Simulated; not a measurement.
# Hg2In4S8, a composed functional: a self-consistent calculation at fixed positions

Program: an electronic-structure code (development build), plane waves with its own PAW datasets. The cell is a slab in vacuum. It was generated, and needn't be a real material.

## Input

Lengths are in Å, energies in eV and positions fractional. Keys for the starting density, mixing and convergence are left out.

```yaml
crystal:
  lattice:
    - [13.762158, 0.0, 0.0]
    - [2.308071, 7.207504, 0.0]
    - [0.0, 0.0, 19.93589948]
  atoms:
    - { symbol: Hg, position: [0.324525, 0.211507, 0.53547896] }
    - { symbol: Hg, position: [0.688454, 0.031067, 0.57363348] }
    - { symbol: In, position: [0.7856, 0.480596, 0.47339419] }
    - { symbol: In, position: [0.002386, 0.116327, 0.55239676] }
    - { symbol: In, position: [0.001111, 0.622976, 0.55910642] }
    - { symbol: In, position: [0.502723, 0.620366, 0.56183028] }
    - { symbol: S, position: [0.436946, 0.644005, 0.4362762] }
    - { symbol: S, position: [0.917985, 0.617041, 0.43861492] }
    - { symbol: S, position: [0.636302, 0.766989, 0.51164469] }
    - { symbol: S, position: [0.421179, 0.162466, 0.42636652] }
    - { symbol: S, position: [0.636122, 0.328681, 0.51235615] }
    - { symbol: S, position: [0.127476, 0.309543, 0.51402737] }
    - { symbol: S, position: [0.13612, 0.799879, 0.5260764] }
    - { symbol: S, position: [0.927935, 0.175101, 0.44131278] }
kpoints:
  mp_grid: { grid: [2, 3, 1], shift: [0.0, 0.0, 0.0] }
magnetization:
  spin_polarized: false
scf:
  occupations: { method: cold, width: 0.0188 }
  lower_state_search: "off"
hamiltonian:
  pseudopotentials: { kind: paw }
  xc: { exchange: rpbe, correlation: lda }
efield:
  axis: 3
  dipole_correction: true
basis:
  ecutwfc: 420
```

## Result

- Free energy: -57870.6601 eV per cell, -4133.6186 eV per atom (its zero depends on the PAW datasets)
- Energy extrapolated to zero smearing: -57870.6589 eV per cell
- Valence electrons: 140
- k-points at the start of the run: 4
- Spin: not polarised

Electrons near each atom are the smooth valence density's integral over a sphere (radii in Å: Hg 1.40, In 1.40, S 1.32). The spheres may overlap, only waves up to 11 Å⁻¹ are summed, and the values aren't ionic charges.

| Atom | Electrons |
|---|---|
| Hg 1 | 18.46 |
| Hg 2 | 18.50 |
| In 3 | 11.34 |
| In 4 | 11.37 |
| In 5 | 11.30 |
| In 6 | 11.33 |
| S 7 | 4.91 |
| S 8 | 5.15 |
| S 9 | 5.21 |
| S 10 | 4.92 |
| S 11 | 5.23 |
| S 12 | 5.17 |
| S 13 | 5.11 |
| S 14 | 5.17 |

Long-wave Fourier components of the smooth valence density, as its integral over the cell times exp(-iG·r), in electrons:

| h k l | d, Å | Re | Im |
|---|---|---|---|
| 0 0 1 | 19.936 | -130 | 17.5 |
| 1 0 0 | 13.107 | -0.80 | 13.2 |
| 1 0 1 | 10.952 | -1.58 | -12.4 |
| 1 0 -1 | 10.952 | 2.18 | -10.7 |
| 0 0 2 | 9.968 | 105 | -31.6 |
| 1 0 2 | 7.934 | 3.15 | 8.79 |
| 1 0 -2 | 7.934 | -1.20 | 5.60 |
| 1 1 0 | 7.330 | -13.9 | -0.84 |
| 0 1 0 | 7.207 | -1.35 | -14.9 |
| 1 1 1 | 6.879 | 4.75 | 0.84 |
| 1 1 -1 | 6.879 | 21.8 | 3.32 |
| 0 1 1 | 6.778 | 2.87 | 22.3 |
| 0 1 -1 | 6.778 | 1.67 | 6.71 |
| 0 0 3 | 6.645 | -69.3 | 40.1 |

This state isn't known to be the ground state.
